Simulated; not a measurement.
# O2, PBE: a self-consistent calculation at fixed positions

Program: an electronic-structure code (development build), plane waves with its own PAW datasets. The system is an isolated atom, molecule or cluster in a periodic box.

## Input

Lengths are in Å, energies in eV and positions fractional. Keys for the starting density, mixing and convergence are left out.

```yaml
crystal:
  lattice:
    - [7.133485, 0.0, 0.0]
    - [0.0, 7.784224, 0.0]
    - [0.0, 0.0, 7.953944]
  atoms:
    - { symbol: O, position: [0.992955, 0.039474, 0.079662] }
    - { symbol: O, position: [0.023769, 0.214501, 0.050527] }
kpoints:
  mp_grid: { grid: [1, 1, 1], shift: [0.0, 0.0, 0.0] }
magnetization:
  spin_polarized: false
scf:
  occupations: { method: fermi_dirac }
  lower_state_search: "off"
hamiltonian:
  pseudopotentials: { kind: paw }
  xc: pbe
basis:
  ecutwfc: 420
```

## Result

- Free energy: -1128.3149 eV per cell, -564.1574 eV per atom (its zero depends on the PAW datasets)
- Energy extrapolated to zero smearing: -1128.1762 eV per cell
- Valence electrons: 12
- k-points at the start of the run: 1
- Spin: not polarised

Electrons near each atom are the smooth valence density's integral over a sphere (radii in Å: O 0.95). The spheres may overlap, only waves up to 11 Å⁻¹ are summed, and the values aren't ionic charges.

| Atom | Electrons |
|---|---|
| O 1 | 5.41 |
| O 2 | 5.41 |

Long-wave Fourier components of the smooth valence density, as its integral over the cell times exp(-iG·r), in electrons:

| h k l | d, Å | Re | Im |
|---|---|---|---|
| 0 0 1 | 7.954 | 10.4 | -4.49 |
| 0 1 0 | 7.784 | 6.75 | -6.92 |
| 1 0 0 | 7.133 | 11.1 | -0.59 |
| 0 1 1 | 5.563 | 3.43 | -9.00 |
| 0 1 -1 | 5.563 | 7.96 | -3.26 |
| 1 0 1 | 5.311 | 9.51 | -4.73 |
| 1 0 -1 | 5.311 | 9.77 | 3.64 |
| 1 1 0 | 5.259 | 5.58 | -6.36 |
| 1 -1 0 | 5.259 | 7.00 | 6.47 |
| 1 1 1 | 4.387 | 2.62 | -8.14 |
| 1 1 -1 | 4.387 | 6.72 | -3.18 |
| 1 -1 1 | 4.387 | 8.12 | 2.84 |
| 1 -1 -1 | 4.387 | 3.81 | 8.60 |
| 0 0 2 | 3.977 | 6.52 | -6.96 |

This state isn't known to be the ground state.
